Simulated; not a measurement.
# Mo2S4, HSE06: a self-consistent calculation at fixed positions

Program: an electronic-structure code (development build), plane waves with its own PAW datasets. The cell is a known structure type with other elements put in, at an estimated volume. It was generated, and needn't be a real material.

## Input

Lengths are in Å, energies in eV and positions fractional. Keys for the starting density, mixing and convergence are left out.

```yaml
crystal:
  lattice:
    - [3.76101188, 0.0, 0.0]
    - [0.0, 3.76101188, 0.0]
    - [0.0, 0.0, 7.59451599]
  atoms:
    - { symbol: Mo, position: [0.0, 0.0, 0.018], spin: 2.0 }
    - { symbol: Mo, position: [0.5, 0.5, 0.482], spin: -2.0 }
    - { symbol: S, position: [0.0, 0.0, 0.385] }
    - { symbol: S, position: [0.5, 0.5, 0.115] }
    - { symbol: S, position: [0.5, 0.0, 0.75] }
    - { symbol: S, position: [0.0, 0.5, 0.75] }
kpoints:
  mp_grid: { grid: [5, 5, 3], shift: [0, 0, 0] }
magnetization:
  spin_polarized: true
scf:
  occupations: { method: cold, width: 0.0411 }
hamiltonian:
  pseudopotentials: { kind: paw }
  xc: hse06
basis:
  ecutwfc: 420
```

## Result

- Free energy: -13524.2943 eV per cell, -2254.0490 eV per atom (its zero depends on the PAW datasets)
- Energy extrapolated to zero smearing: -13524.2944 eV per cell
- Valence electrons: 52
- k-points at the start of the run: 12
- Spin: collinear
- Total spin moment of the cell: about -5.7 μB

Electrons near each atom are the smooth valence density's integral over a sphere (radii in Å: Mo 1.40, S 1.32). The spheres may overlap, only waves up to 11 Å⁻¹ are summed, and the values aren't ionic charges. The spin moments are the program's own, from other spheres that don't overlap.

| Atom | Electrons | Spin moment, μB |
|---|---|---|
| Mo 1 | 12.21 | -2.55 |
| Mo 2 | 12.21 | -2.55 |
| S 3 | 5.26 | 0.19 |
| S 4 | 5.26 | 0.19 |
| S 5 | 5.24 | 0.06 |
| S 6 | 5.24 | 0.06 |

Long-wave Fourier components of the smooth valence density, as its integral over the cell times exp(-iG·r), in electrons:

| h k l | d, Å | Re | Im |
|---|---|---|---|
| 0 0 1 | 7.595 | 0.00 | 0.66 |
| 0 0 2 | 3.797 | 12.0 | 0.00 |
| 0 1 1 | 3.370 | 12.3 | 0.00 |
| 0 1 -1 | 3.370 | 12.3 | 0.00 |
| 1 0 1 | 3.370 | 12.3 | 0.00 |
| 1 0 -1 | 3.370 | 12.3 | 0.00 |
| 0 1 2 | 2.672 | 0.00 | 1.11 |
| 0 1 -2 | 2.672 | 0.00 | -1.11 |
| 1 0 2 | 2.672 | 0.00 | 1.11 |
| 1 0 -2 | 2.672 | 0.00 | -1.11 |
| 1 1 0 | 2.659 | 13.4 | 0.00 |
| 1 -1 0 | 2.659 | 13.4 | 0.00 |
| 0 0 3 | 2.531 | 0.00 | -10.6 |
| 1 1 1 | 2.510 | 0.00 | -7.27 |

This state isn't known to be the ground state.
